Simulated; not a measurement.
# CCl4, PBE: a self-consistent calculation at fixed positions

Program: an electronic-structure code (development build), plane waves with its own PAW datasets. The system is an isolated atom, molecule or cluster in a periodic box.

## Input

Lengths are in Å, energies in eV and positions fractional. Keys for the starting density, mixing and convergence are left out.

```yaml
crystal:
  lattice:
    - [11.246778, 0.0, 0.0]
    - [0.0, 10.87673, 0.0]
    - [0.0, 0.0, 10.769365]
  atoms:
    - { symbol: C, position: [0.49751219, 0.543342046, 0.450030896] }
    - { symbol: Cl, position: [0.49831049, 0.382349882, 0.421655476] }
    - { symbol: Cl, position: [0.630230397, 0.617650118, 0.390283782] }
    - { symbol: Cl, position: [0.369769603, 0.611193788, 0.386161706] }
    - { symbol: Cl, position: [0.496243692, 0.577771248, 0.613838294] }
kpoints:
  mp_grid: { grid: [1, 1, 1], shift: [0.0, 0.0, 0.0] }
magnetization:
  spin_polarized: false
scf:
  occupations: { method: gaussian, width: 0.0154 }
  lower_state_search: "off"
hamiltonian:
  pseudopotentials: { kind: paw }
  xc: pbe
basis:
  ecutwfc: 420
```

## Result

- Free energy: -4569.5479 eV per cell, -913.9096 eV per atom (its zero depends on the PAW datasets)
- Energy extrapolated to zero smearing: -4569.5479 eV per cell
- Valence electrons: 32
- k-points at the start of the run: 1
- Spin: not polarised

Electrons near each atom are the smooth valence density's integral over a sphere (radii in Å: C 1.06, Cl 1.28). The spheres may overlap, only waves up to 11 Å⁻¹ are summed, and the values aren't ionic charges.

| Atom | Electrons |
|---|---|
| C 1 | 4.10 |
| Cl 2 | 6.31 |
| Cl 3 | 6.28 |
| Cl 4 | 6.35 |
| Cl 5 | 6.30 |

Long-wave Fourier components of the smooth valence density, as its integral over the cell times exp(-iG·r), in electrons:

| h k l | d, Å | Re | Im |
|---|---|---|---|
| 1 0 0 | 11.247 | -26.2 | -0.27 |
| 0 1 0 | 10.877 | -24.4 | 8.37 |
| 0 0 1 | 10.769 | -24.5 | -8.45 |
| 1 1 0 | 7.819 | 20.0 | -5.03 |
| 1 -1 0 | 7.819 | 20.2 | 5.72 |
| 1 0 1 | 7.778 | 20.2 | 5.64 |
| 1 0 -1 | 7.778 | 20.2 | -5.37 |
| 0 1 1 | 7.653 | 20.4 | -0.02 |
| 0 1 -1 | 7.653 | 17.0 | -11.4 |
| 1 1 1 | 6.327 | -15.5 | -0.15 |
| 1 1 -1 | 6.327 | -15.5 | 6.88 |
| 1 -1 1 | 6.327 | -15.6 | -7.48 |
| 1 -1 -1 | 6.327 | -15.9 | -0.08 |
| 2 0 0 | 5.623 | 13.8 | 0.47 |

This state isn't known to be the ground state.
